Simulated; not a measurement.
# Na2F2, r2SCAN: a self-consistent calculation at fixed positions

Program: an electronic-structure code (development build), plane waves with its own PAW datasets. The cell is a known structure type with other elements put in, at an estimated volume, with no exact symmetry. It was generated, and needn't be a real material.

## Input

Lengths are in Å, energies in eV and positions fractional. Keys for the starting density, mixing and convergence are left out.

```yaml
crystal:
  lattice:
    - [-2.26498209, 4.51925617, 2.23945778]
    - [2.28865287, -0.0030441, 2.26921675]
    - [2.27724375, 2.26157691, 0.00836501]
  atoms:
    - { symbol: Na, position: [0.003795, 0.948241, 0.011112] }
    - { symbol: Na, position: [0.494209, 0.469956, 0.032881] }
    - { symbol: F, position: [0.244263, 0.736751, 0.506019] }
    - { symbol: F, position: [0.764983, 0.223981, 0.482115] }
kpoints:
  mp_grid: { grid: [4, 7, 7], shift: [0.0, 0.5, 0.0] }
magnetization:
  spin_polarized: false
scf:
  occupations: { method: gaussian, width: 0.0333 }
  lower_state_search: "off"
hamiltonian:
  pseudopotentials: { kind: paw }
  xc: r2scan
basis:
  ecutwfc: 500
```

## Result

- Free energy: -4602.6690 eV per cell, -1150.6672 eV per atom (its zero depends on the PAW datasets)
- Energy extrapolated to zero smearing: -4602.6690 eV per cell
- Valence electrons: 32
- k-points at the start of the run: 99
- Spin: not polarised

Electrons near each atom are the smooth valence density's integral over a sphere (radii in Å: Na 1.40, F 0.96). The spheres may overlap, only waves up to 11 Å⁻¹ are summed, and the values aren't ionic charges.

| Atom | Electrons |
|---|---|
| Na 1 | 8.61 |
| Na 2 | 8.49 |
| F 3 | 6.77 |
| F 4 | 6.76 |

Long-wave Fourier components of the smooth valence density, as its integral over the cell times exp(-iG·r), in electrons:

| h k l | d, Å | Re | Im |
|---|---|---|---|
| 1 0 0 | 5.208 | 0.89 | -0.49 |
| 0 1 1 | 2.749 | -1.42 | 1.55 |
| 0 1 0 | 2.735 | 0.20 | 0.90 |
| 1 0 1 | 2.728 | 0.17 | 0.49 |
| 1 -1 0 | 2.627 | 2.04 | -1.56 |
| 1 1 1 | 2.622 | 2.25 | 0.21 |
| 0 0 1 | 2.610 | 2.21 | -2.12 |
| 2 0 0 | 2.604 | 2.41 | 0.75 |
| 1 -1 -1 | 2.277 | 20.3 | -3.00 |
| 2 0 1 | 2.261 | 20.7 | -1.65 |
| 1 1 0 | 2.257 | 20.3 | 3.88 |
| 2 -1 0 | 2.086 | -1.74 | -1.12 |
| 2 1 1 | 2.075 | -0.23 | 0.82 |
| 1 0 -1 | 2.071 | -1.00 | -0.99 |

This state isn't known to be the ground state.
